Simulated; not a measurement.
# Si8Ag8Gd3Sc, r2SCAN: a self-consistent calculation at fixed positions

Program: an electronic-structure code (development build), plane waves with its own PAW datasets. The cell is a crystal's, with a point defect. It was generated, and needn't be a real material.

## Input

Lengths are in Å, energies in eV and positions fractional. Keys for the starting density, mixing and convergence are left out.

```yaml
crystal:
  lattice:
    - [-2.077104, 2.079792, 5.342007]
    - [8.2605, 0.000834, -0.018897]
    - [0.000834, 8.309291, 0.004151]
  atoms:
    - { symbol: Si, position: [0.729165, 0.188457, 0.317203] }
    - { symbol: Si, position: [0.781769, 0.697284, 0.314198] }
    - { symbol: Si, position: [0.742237, 0.192199, 0.801735] }
    - { symbol: Si, position: [0.747619, 0.669927, 0.799905] }
    - { symbol: Si, position: [0.277646, 0.311958, 0.19398] }
    - { symbol: Si, position: [0.299423, 0.809768, 0.161889] }
    - { symbol: Si, position: [0.250661, 0.310267, 0.685509] }
    - { symbol: Si, position: [0.213298, 0.800169, 0.691338] }
    - { symbol: Ag, position: [0.551718, 0.126506, 0.606322] }
    - { symbol: Ag, position: [0.541356, 0.630262, 0.613288] }
    - { symbol: Ag, position: [0.503454, 0.13552, 0.126125] }
    - { symbol: Ag, position: [0.495017, 0.606901, 0.143525] }
    - { symbol: Ag, position: [0.531915, 0.395237, 0.851044] }
    - { symbol: Ag, position: [0.469551, 0.851414, 0.865242] }
    - { symbol: Ag, position: [0.509251, 0.36042, 0.375155] }
    - { symbol: Ag, position: [0.518395, 0.854307, 0.365929] }
    - { symbol: Gd, position: [0.030815, 0.006408, 0.988262] }
    - { symbol: Sc, position: [0.021035, 0.499447, 0.021686] }
    - { symbol: Gd, position: [0.995146, 0.976491, 0.509728] }
    - { symbol: Gd, position: [0.003697, 0.482421, 0.48422] }
kpoints:
  mp_grid: { grid: [4, 3, 3], shift: [0.5, 0.0, 0.5] }
magnetization:
  spin_polarized: false
scf:
  occupations: { method: fermi_dirac }
  lower_state_search: standard
hamiltonian:
  pseudopotentials: { kind: paw }
  xc: r2scan
basis:
  ecutwfc: 500
```

## Result

- Free energy: -96100.9716 eV per cell, -4805.0486 eV per atom (its zero depends on the PAW datasets)
- Valence electrons: 249
- Spin: not polarised

Electrons near each atom are the smooth valence density's integral over a sphere (radii in Å: Si 1.40, Ag 1.40, Gd 1.40, Sc 1.40). The spheres may overlap, only waves up to 11 Å⁻¹ are summed, and the values aren't ionic charges.

| Atom | Electrons |
|---|---|
| Si 1 | 3.86 |
| Si 2 | 3.61 |
| Si 3 | 3.58 |
| Si 4 | 3.91 |
| Si 5 | 3.75 |
| Si 6 | 3.66 |
| Si 7 | 3.40 |
| Si 8 | 3.44 |
| Ag 9 | 18.56 |
| Ag 10 | 18.55 |
| Ag 11 | 18.51 |
| Ag 12 | 18.52 |
| Ag 13 | 18.59 |
| Ag 14 | 18.48 |
| Ag 15 | 18.61 |
| Ag 16 | 18.45 |
| Gd 17 | 15.78 |
| Sc 18 | 9.24 |
| Gd 19 | 15.83 |
| Gd 20 | 15.85 |

Long-wave Fourier components of the smooth valence density, as its integral over the cell times exp(-iG·r), in electrons:

| h k l | d, Å | Re | Im |
|---|---|---|---|
| 0 0 1 | 7.741 | -12.7 | -2.50 |
| 0 1 0 | 7.692 | -0.07 | 1.71 |
| 0 1 1 | 5.859 | 2.02 | 3.41 |
| 1 0 1 | 5.407 | -6.86 | -10.4 |
| 1 -1 0 | 5.403 | 6.15 | -2.65 |
| 1 0 0 | 5.336 | -77.6 | 8.62 |
| 1 -1 1 | 5.144 | 5.81 | -1.94 |
| 0 1 -1 | 5.127 | 7.28 | -2.98 |
| 1 -1 -1 | 3.950 | 0.49 | -4.76 |
| 1 1 1 | 3.940 | 15.5 | 1.57 |
| 1 0 2 | 3.873 | 45.8 | -2.39 |
| 0 0 2 | 3.870 | 28.2 | 0.31 |
| 1 -2 0 | 3.858 | 35.6 | -8.46 |
| 0 2 0 | 3.846 | 26.6 | 3.88 |

This state isn't known to be the ground state.
